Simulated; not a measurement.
# C2Cl2O4Pb2, PBE: a self-consistent calculation at fixed positions

Program: an electronic-structure code (development build), plane waves with its own PAW datasets. The cell is strained, with displaced atoms. It was generated, and needn't be a real material.

## Input

Lengths are in Å, energies in eV and positions fractional. Keys for the starting density, mixing and convergence are left out.

```yaml
crystal:
  lattice:
    - [2.993768, 2.890245, 0.064869]
    - [2.967423, -2.863587, -0.016285]
    - [0.785293, -0.125821, -9.280657]
  atoms:
    - { symbol: C, position: [0.65478, 0.365201, 0.495377] }
    - { symbol: C, position: [0.392317, 0.611932, 0.508839] }
    - { symbol: Cl, position: [0.251702, 0.25962, 0.880487] }
    - { symbol: Cl, position: [0.722831, 0.702161, 0.115119] }
    - { symbol: O, position: [0.794667, 0.32338, 0.611098] }
    - { symbol: O, position: [0.672795, 0.220961, 0.387876] }
    - { symbol: O, position: [0.210534, 0.679445, 0.398819] }
    - { symbol: O, position: [0.327539, 0.78444, 0.601443] }
    - { symbol: Pb, position: [0.768595, 0.76779, 0.777129] }
    - { symbol: Pb, position: [0.223796, 0.203994, 0.228537] }
kpoints:
  mp_grid: { grid: [4, 5, 2], shift: [0.5, 0.0, 0.0] }
magnetization:
  spin_polarized: false
scf:
  occupations: { method: fermi_dirac }
  lower_state_search: "off"
hamiltonian:
  pseudopotentials: { kind: paw }
  xc: pbe
basis:
  ecutwfc: 420
```

## Result

- Free energy: -28744.3088 eV per cell, -2874.4309 eV per atom (its zero depends on the PAW datasets)
- Energy extrapolated to zero smearing: -28744.3088 eV per cell
- Valence electrons: 74
- k-points at the start of the run: 20
- Spin: not polarised

Electrons near each atom are the smooth valence density's integral over a sphere (radii in Å: C 1.06, Cl 1.28, O 0.95, Pb 1.40). The spheres may overlap, only waves up to 11 Å⁻¹ are summed, and the values aren't ionic charges.

| Atom | Electrons |
|---|---|
| C 1 | 6.04 |
| C 2 | 5.93 |
| Cl 3 | 6.20 |
| Cl 4 | 6.20 |
| O 5 | 6.00 |
| O 6 | 6.06 |
| O 7 | 5.91 |
| O 8 | 6.10 |
| Pb 9 | 11.76 |
| Pb 10 | 11.76 |

Long-wave Fourier components of the smooth valence density, as its integral over the cell times exp(-iG·r), in electrons:

| h k l | d, Å | Re | Im |
|---|---|---|---|
| 0 0 1 | 9.284 | -12.1 | 0.12 |
| 0 0 2 | 4.642 | -7.74 | 0.59 |
| 1 0 0 | 4.157 | -4.02 | 0.46 |
| 0 1 0 | 4.110 | -4.37 | -0.10 |
| 0 1 1 | 3.864 | -7.23 | -0.84 |
| 1 0 1 | 3.842 | -7.09 | 0.52 |
| 1 0 -1 | 3.748 | 16.6 | 0.01 |
| 0 1 -1 | 3.661 | 16.6 | 1.11 |
| 0 1 2 | 3.195 | -3.11 | 1.65 |
| 1 0 2 | 3.149 | -2.29 | 0.17 |
| 0 0 3 | 3.095 | -7.73 | 0.36 |
| 1 0 -2 | 3.047 | -8.45 | -0.74 |
| 1 1 0 | 2.972 | -2.54 | -3.51 |
| 0 1 -2 | 2.972 | -9.70 | 0.29 |

This state isn't known to be the ground state.
